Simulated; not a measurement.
# Pd2, a composed functional: a self-consistent calculation at fixed positions

Program: an electronic-structure code (development build), plane waves with its own PAW datasets. The cell is a known structure type with other elements put in, then strained and with its atoms displaced. It was generated, and needn't be a real material.

## Input

Lengths are in Å, energies in eV and positions fractional. Keys for the starting density, mixing and convergence are left out.

```yaml
crystal:
  lattice:
    - [2.729718, 0.005614, -0.004233]
    - [-1.359992, 2.377581, 0.00948]
    - [-0.006702, 0.013465, 4.347752]
  atoms:
    - { symbol: Pd, position: [0.368543, 0.697266, 0.256576] }
    - { symbol: Pd, position: [0.62808, 0.294798, 0.735931] }
kpoints:
  mp_grid: { grid: [7, 7, 4], shift: [0.5, 0.0, 0.0] }
magnetization:
  spin_polarized: false
scf:
  occupations: { method: gaussian, width: 0.2319 }
  lower_state_search: "off"
hamiltonian:
  pseudopotentials: { kind: paw }
  xc: { exchange: pbe, correlation: pbe }
basis:
  ecutwfc: 420
```

## Result

- Free energy: -13945.4425 eV per cell, -6972.7212 eV per atom (its zero depends on the PAW datasets)
- Energy extrapolated to zero smearing: -13945.3844 eV per cell
- Valence electrons: 36
- k-points at the start of the run: 99
- Spin: not polarised

Electrons near each atom are the smooth valence density's integral over a sphere (radii in Å: Pd 1.40). The spheres may overlap, only waves up to 11 Å⁻¹ are summed, and the values aren't ionic charges.

| Atom | Electrons |
|---|---|
| Pd 1 | 17.49 |
| Pd 2 | 17.49 |

Long-wave Fourier components of the smooth valence density, as its integral over the cell times exp(-iG·r), in electrons:

| h k l | d, Å | Re | Im |
|---|---|---|---|
| 0 0 1 | 4.348 | -1.87 | -0.04 |
| 0 1 0 | 2.380 | -5.60 | -0.14 |
| 1 0 0 | 2.372 | -12.7 | -0.14 |
| 1 -1 0 | 2.364 | -8.98 | 0.13 |
| 0 0 2 | 2.174 | -16.5 | -0.78 |
| 0 1 1 | 2.093 | 15.3 | 0.74 |
| 1 0 1 | 2.083 | -10.7 | -0.36 |
| 0 1 -1 | 2.083 | -14.6 | -0.02 |
| 1 0 -1 | 2.082 | 12.1 | -0.16 |
| 1 -1 -1 | 2.082 | -13.1 | 0.50 |
| 1 -1 1 | 2.072 | 14.1 | 0.13 |
| 0 1 2 | 1.610 | 1.76 | 0.13 |
| 1 -1 -2 | 1.605 | 5.91 | -0.36 |
| 1 0 2 | 1.603 | 7.65 | 0.44 |

This state isn't known to be the ground state.
